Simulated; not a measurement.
# CeN, PBEsol: a self-consistent calculation at fixed positions

Program: an electronic-structure code (development build), plane waves with its own PAW datasets. The cell matches entry 9008612 of the Crystallography Open Database, at 1.021 times its volume per atom.

## Input

Lengths are in Å, energies in eV and positions fractional. Keys for the starting density, mixing and convergence are left out.

```yaml
crystal:
  lattice:
    - [0.0, 2.523268, 2.523268]
    - [2.523268, 0.0, 2.523268]
    - [2.523268, 2.523268, 0.0]
  atoms:
    - { symbol: Ce, position: [0.0, 0.0, 0.0] }
    - { symbol: "N", position: [0.5, 0.5, 0.5] }
kpoints:
  mp_grid: { grid: [6, 6, 6], shift: [0.0, 0.0, 0.0] }
magnetization:
  spin_polarized: false
scf:
  occupations: { method: gaussian, width: 0.2967 }
  lower_state_search: "off"
hamiltonian:
  pseudopotentials: { kind: paw }
  xc: pbesol
basis:
  ecutwfc: 420
```

## Result

- Free energy: -6866.4698 eV per cell, -3433.2349 eV per atom (its zero depends on the PAW datasets)
- Energy extrapolated to zero smearing: -6866.4140 eV per cell
- Valence electrons: 17
- k-points at the start of the run: 16
- Spin: not polarised

Electrons near each atom are the smooth valence density's integral over a sphere (radii in Å: Ce 1.40, N 1.02). The spheres may overlap, only waves up to 11 Å⁻¹ are summed, and the values aren't ionic charges.

| Atom | Electrons |
|---|---|
| Ce 1 | 9.45 |
| N 2 | 4.77 |

Long-wave Fourier components of the smooth valence density, as its integral over the cell times exp(-iG·r), in electrons:

| h k l | d, Å | Re | Im |
|---|---|---|---|
| 0 0 1 | 2.914 | 0.96 | 0.00 |
| 0 1 0 | 2.914 | 0.96 | 0.00 |
| 1 0 0 | 2.914 | 0.96 | 0.00 |
| 1 1 1 | 2.914 | 0.96 | 0.00 |
| 0 1 1 | 2.523 | 6.10 | 0.00 |
| 1 0 1 | 2.523 | 6.10 | 0.00 |
| 1 1 0 | 2.523 | 6.10 | 0.00 |
| 0 1 -1 | 1.784 | 2.28 | 0.00 |
| 1 0 -1 | 1.784 | 2.28 | 0.00 |
| 1 1 2 | 1.784 | 2.28 | 0.00 |
| 1 2 1 | 1.784 | 2.28 | 0.00 |
| 1 -1 0 | 1.784 | 2.28 | 0.00 |
| 2 1 1 | 1.784 | 2.28 | 0.00 |
| 0 1 2 | 1.522 | -1.15 | 0.00 |

This state isn't known to be the ground state.
